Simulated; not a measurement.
# O6ReYSr2, PBE: a self-consistent calculation at fixed positions

Program: an electronic-structure code (development build), plane waves with its own PAW datasets. The cell is a known structure type with other elements put in, at an estimated volume. It was generated, and needn't be a real material.

## Input

Lengths are in Å, energies in eV and positions fractional. Keys for the starting density, mixing and convergence are left out.

```yaml
crystal:
  lattice:
    - [0.0, 4.084798, 4.084798]
    - [4.084798, 0.0, 4.084798]
    - [4.084798, 4.084798, 0.0]
  atoms:
    - { symbol: O, position: [0.75, 0.25, 0.25] }
    - { symbol: O, position: [0.25, 0.75, 0.25] }
    - { symbol: O, position: [0.25, 0.75, 0.75] }
    - { symbol: O, position: [0.75, 0.25, 0.75] }
    - { symbol: O, position: [0.25, 0.25, 0.75] }
    - { symbol: O, position: [0.75, 0.75, 0.25] }
    - { symbol: Re, position: [0.0, 0.0, 0.0] }
    - { symbol: "Y", position: [0.5, 0.5, 0.5] }
    - { symbol: Sr, position: [0.25, 0.25, 0.25] }
    - { symbol: Sr, position: [0.75, 0.75, 0.75] }
kpoints:
  mp_grid: { grid: [4, 4, 4], shift: [0.0, 0.0, 0.0] }
magnetization:
  spin_polarized: false
scf:
  occupations: { method: gaussian, width: 0.0762 }
  lower_state_search: "off"
hamiltonian:
  pseudopotentials: { kind: paw }
  xc: pbe
basis:
  ecutwfc: 420
```

## Result

- Free energy: -25219.0923 eV per cell, -2521.9092 eV per atom (its zero depends on the PAW datasets)
- Energy extrapolated to zero smearing: -25219.0869 eV per cell
- Valence electrons: 82
- k-points at the start of the run: 8
- Spin: not polarised

Electrons near each atom are the smooth valence density's integral over a sphere (radii in Å: O 0.95, Re 1.40, Y 1.40, Sr 1.40). The spheres may overlap, only waves up to 11 Å⁻¹ are summed, and the values aren't ionic charges.

| Atom | Electrons |
|---|---|
| O 1 | 5.72 |
| O 2 | 5.72 |
| O 3 | 5.72 |
| O 4 | 5.72 |
| O 5 | 5.72 |
| O 6 | 5.72 |
| Re 7 | 13.88 |
| Y 8 | 10.03 |
| Sr 9 | 7.98 |
| Sr 10 | 7.98 |

Long-wave Fourier components of the smooth valence density, as its integral over the cell times exp(-iG·r), in electrons:

| h k l | d, Å | Re | Im |
|---|---|---|---|
| 0 0 1 | 4.717 | 3.39 | 0.00 |
| 0 1 0 | 4.717 | 3.39 | 0.00 |
| 1 0 0 | 4.717 | 3.39 | 0.00 |
| 1 1 1 | 4.717 | 3.39 | 0.00 |
| 0 1 1 | 4.085 | 15.5 | 0.00 |
| 1 0 1 | 4.085 | 15.5 | 0.00 |
| 1 1 0 | 4.085 | 15.5 | 0.00 |
| 0 1 -1 | 2.888 | 12.9 | 0.00 |
| 1 0 -1 | 2.888 | 12.9 | 0.00 |
| 1 1 2 | 2.888 | 12.9 | 0.00 |
| 1 2 1 | 2.888 | 12.9 | 0.00 |
| 1 -1 0 | 2.888 | 12.9 | 0.00 |
| 2 1 1 | 2.888 | 12.9 | 0.00 |
| 0 1 2 | 2.463 | 2.19 | 0.00 |

This state isn't known to be the ground state.
